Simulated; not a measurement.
# Sm3NAl, PBE: a self-consistent calculation at fixed positions

Program: an electronic-structure code (development build), plane waves with its own PAW datasets. The cell is disordered. It was generated, and needn't be a real material.

## Input

Lengths are in Å, energies in eV and positions fractional. Keys for the starting density, mixing and convergence are left out.

```yaml
crystal:
  lattice:
    - [4.927155, -0.396135, -0.851318]
    - [0.283583, 4.708217, -0.124634]
    - [0.366572, 0.295843, 5.166034]
  atoms:
    - { symbol: Sm, position: [0.878672, 0.885817, 0.683492] }
    - { symbol: Sm, position: [0.783113, 0.401248, 0.237472] }
    - { symbol: Sm, position: [0.371487, 0.427513, 0.693135] }
    - { symbol: "N", position: [0.277278, 0.403118, 0.183742] }
    - { symbol: Al, position: [0.369373, 0.929816, 0.021273] }
kpoints:
  mp_grid: { grid: [4, 4, 4], shift: [0.5, 0.5, 0.0] }
magnetization:
  spin_polarized: false
scf:
  occupations: { method: fermi_dirac }
  lower_state_search: "off"
hamiltonian:
  pseudopotentials: { kind: paw }
  xc: pbe
basis:
  ecutwfc: 420
```

## Result

- Free energy: -25642.0428 eV per cell, -5128.4086 eV per atom (its zero depends on the PAW datasets)
- Energy extrapolated to zero smearing: -25641.0029 eV per cell
- Valence electrons: 56
- k-points at the start of the run: 32
- Spin: not polarised

Electrons near each atom are the smooth valence density's integral over a sphere (radii in Å: Sm 1.40, N 1.02, Al 1.40). The spheres may overlap, only waves up to 11 Å⁻¹ are summed, and the values aren't ionic charges.

| Atom | Electrons |
|---|---|
| Sm 1 | 13.81 |
| Sm 2 | 13.78 |
| Sm 3 | 13.83 |
| N 4 | 4.57 |
| Al 5 | 1.99 |

Long-wave Fourier components of the smooth valence density, as its integral over the cell times exp(-iG·r), in electrons:

| h k l | d, Å | Re | Im |
|---|---|---|---|
| 0 0 1 | 5.156 | -4.90 | 6.49 |
| 1 0 0 | 4.988 | 0.98 | 6.12 |
| 0 1 0 | 4.715 | -13.7 | -6.23 |
| 1 0 -1 | 3.787 | -8.47 | -0.50 |
| 0 1 1 | 3.539 | -10.7 | 7.33 |
| 1 -1 0 | 3.447 | 13.6 | -0.41 |
| 0 1 -1 | 3.423 | 8.41 | -11.2 |
| 1 0 1 | 3.413 | 5.33 | -2.81 |
| 1 1 0 | 3.407 | 5.84 | 12.6 |
| 1 -1 -1 | 3.002 | 0.40 | -20.5 |
| 1 1 -1 | 2.905 | 18.3 | -6.98 |
| 1 1 1 | 2.783 | -20.5 | -4.54 |
| 1 -1 1 | 2.746 | -11.6 | 17.2 |
| 0 0 2 | 2.578 | -19.7 | -13.5 |

This state isn't known to be the ground state.
